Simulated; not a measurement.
# In11Tb4, PBE: a self-consistent calculation at fixed positions

Program: an electronic-structure code (development build), plane waves with its own PAW datasets. The cell is a crystal's, with a point defect. It was generated, and needn't be a real material.

## Input

Lengths are in Å, energies in eV and positions fractional. Keys for the starting density, mixing and convergence are left out.

```yaml
crystal:
  lattice:
    - [9.255755, 4.5623, -0.101451]
    - [0.025602, 9.073397, 0.012042]
    - [-0.053736, 0.006021, 4.573994]
  atoms:
    - { symbol: In, position: [0.014327, 0.231792, 0.505817] }
    - { symbol: In, position: [0.003488, 0.780023, 0.474625] }
    - { symbol: In, position: [0.465963, 0.963284, 0.515273] }
    - { symbol: In, position: [0.521893, 0.510329, 0.460306] }
    - { symbol: In, position: [0.252489, 0.879852, 0.460959] }
    - { symbol: In, position: [0.767379, 0.111272, 0.514518] }
    - { symbol: In, position: [0.749781, 0.619942, 0.496697] }
    - { symbol: In, position: [0.258973, 0.16208, 0.004678] }
    - { symbol: In, position: [0.22499, 0.64022, 0.047316] }
    - { symbol: In, position: [0.72436, 0.365004, 0.030709] }
    - { symbol: In, position: [0.779831, 0.894464, 0.977946] }
    - { symbol: Tb, position: [0.002829, 0.966526, 0.058684], spin: 6.0 }
    - { symbol: Tb, position: [0.011832, 0.462484, 0.079125], spin: 6.0 }
    - { symbol: Tb, position: [0.489198, 0.294645, 0.018697], spin: -6.0 }
    - { symbol: Tb, position: [0.532236, 0.730903, 0.996868], spin: -6.0 }
kpoints:
  mp_grid: { grid: [2, 3, 4], shift: [0.0, 0.5, 0.5] }
magnetization:
  spin_polarized: true
scf:
  occupations: { method: fermi_dirac }
hamiltonian:
  pseudopotentials: { kind: paw }
  xc: pbe
basis:
  ecutwfc: 420
```

## Result

- Free energy: -101351.2571 eV per cell, -6756.7505 eV per atom (its zero depends on the PAW datasets)
- Energy extrapolated to zero smearing: -101350.8034 eV per cell
- Valence electrons: 219
- k-points at the start of the run: 12
- Spin: collinear

Electrons near each atom are the smooth valence density's integral over a sphere (radii in Å: In 1.40, Tb 1.40). The spheres may overlap, only waves up to 11 Å⁻¹ are summed, and the values aren't ionic charges. The spin moments are the program's own, from other spheres that don't overlap.

| Atom | Electrons | Spin moment, μB |
|---|---|---|
| In 1 | 11.53 | -0.01 |
| In 2 | 11.71 | -0.01 |
| In 3 | 11.58 | 0.01 |
| In 4 | 11.65 | 0.01 |
| In 5 | 11.60 | 0.00 |
| In 6 | 11.56 | 0.00 |
| In 7 | 11.54 | 0.00 |
| In 8 | 11.53 | 0.00 |
| In 9 | 11.57 | 0.00 |
| In 10 | 11.63 | 0.00 |
| In 11 | 11.58 | 0.00 |
| Tb 12 | 17.13 | 5.77 |
| Tb 13 | 16.80 | 5.79 |
| Tb 14 | 16.81 | -5.78 |
| Tb 15 | 16.90 | -5.83 |

Long-wave Fourier components of the smooth valence density, as its integral over the cell times exp(-iG·r), in electrons:

| h k l | d, Å | Re | Im |
|---|---|---|---|
| 1 0 0 | 9.241 | 3.36 | 10.3 |
| 1 1 0 | 8.163 | 16.4 | -9.36 |
| 0 1 0 | 8.127 | 5.74 | 9.58 |
| 2 1 0 | 5.110 | -5.98 | 15.4 |
| 1 -1 0 | 5.083 | 9.39 | -7.54 |
| 2 0 0 | 4.620 | 28.5 | -6.47 |
| 0 0 1 | 4.573 | 26.6 | -22.2 |
| 1 2 0 | 4.537 | 11.1 | 11.2 |
| 1 0 -1 | 4.137 | 3.29 | 2.86 |
| 2 2 0 | 4.082 | -2.10 | 35.6 |
| 0 2 0 | 4.063 | -2.44 | 12.2 |
| 1 0 1 | 4.061 | -8.08 | -17.0 |
| 0 1 1 | 4.007 | -12.6 | -3.10 |
| 1 1 -1 | 4.003 | -6.21 | 25.6 |

This state isn't known to be the ground state. An open f shell has many self-consistent states, and a run often ends in a higher one.
